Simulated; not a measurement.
# CaCs2Cl6, a composed functional: a self-consistent calculation at fixed positions

Program: an electronic-structure code (development build), plane waves with its own PAW datasets. The cell is a known structure type with other elements put in, at an estimated volume. It was generated, and needn't be a real material.

## Input

Lengths are in Å, energies in eV and positions fractional. Keys for the starting density, mixing and convergence are left out.

```yaml
crystal:
  lattice:
    - [0.0, 5.151112, 5.151112]
    - [5.151112, 0.0, 5.151112]
    - [5.151112, 5.151112, 0.0]
  atoms:
    - { symbol: Ca, position: [0.0, 0.0, 0.0] }
    - { symbol: Cs, position: [0.25, 0.25, 0.25] }
    - { symbol: Cs, position: [0.75, 0.75, 0.75] }
    - { symbol: Cl, position: [0.77, 0.23, 0.23] }
    - { symbol: Cl, position: [0.23, 0.77, 0.23] }
    - { symbol: Cl, position: [0.23, 0.77, 0.77] }
    - { symbol: Cl, position: [0.77, 0.23, 0.77] }
    - { symbol: Cl, position: [0.23, 0.23, 0.77] }
    - { symbol: Cl, position: [0.77, 0.77, 0.23] }
kpoints:
  mp_grid: { grid: [3, 3, 3], shift: [0.0, 0.0, 0.0] }
magnetization:
  spin_polarized: false
scf:
  occupations: { method: fermi_dirac }
  lower_state_search: "off"
hamiltonian:
  pseudopotentials: { kind: paw }
  xc: { exchange: slater, correlation: vwn5 }
total_charge: -1
basis:
  ecutwfc: 420
```

## Result

- Free energy: -19059.3164 eV per cell, -2117.7018 eV per atom (its zero depends on the PAW datasets)
- Energy extrapolated to zero smearing: -19059.1806 eV per cell
- Valence electrons: 71
- k-points at the start of the run: 4
- Spin: not polarised

Electrons near each atom are the smooth valence density's integral over a sphere (radii in Å: Ca 1.40, Cs 1.40, Cl 1.28). The spheres may overlap, only waves up to 11 Å⁻¹ are summed, and the values aren't ionic charges.

| Atom | Electrons |
|---|---|
| Ca 1 | 9.34 |
| Cs 2 | 6.68 |
| Cs 3 | 6.68 |
| Cl 4 | 6.22 |
| Cl 5 | 6.22 |
| Cl 6 | 6.22 |
| Cl 7 | 6.22 |
| Cl 8 | 6.22 |
| Cl 9 | 6.22 |

Long-wave Fourier components of the smooth valence density, as its integral over the cell times exp(-iG·r), in electrons:

| h k l | d, Å | Re | Im |
|---|---|---|---|
| 0 0 1 | 5.948 | 12.8 | 0.00 |
| 0 1 0 | 5.948 | 12.8 | 0.00 |
| 1 0 0 | 5.948 | 12.8 | 0.00 |
| 1 1 1 | 5.948 | 12.8 | 0.00 |
| 0 1 1 | 5.151 | 7.75 | 0.00 |
| 1 0 1 | 5.151 | 7.75 | 0.00 |
| 1 1 0 | 5.151 | 7.75 | 0.00 |
| 0 1 -1 | 3.642 | 6.57 | 0.00 |
| 1 0 -1 | 3.642 | 6.57 | 0.00 |
| 1 1 2 | 3.642 | 6.57 | 0.00 |
| 1 2 1 | 3.642 | 6.57 | 0.00 |
| 1 -1 0 | 3.642 | 6.57 | 0.00 |
| 2 1 1 | 3.642 | 6.57 | 0.00 |
| 0 1 2 | 3.106 | 4.96 | 0.00 |

This state isn't known to be the ground state.
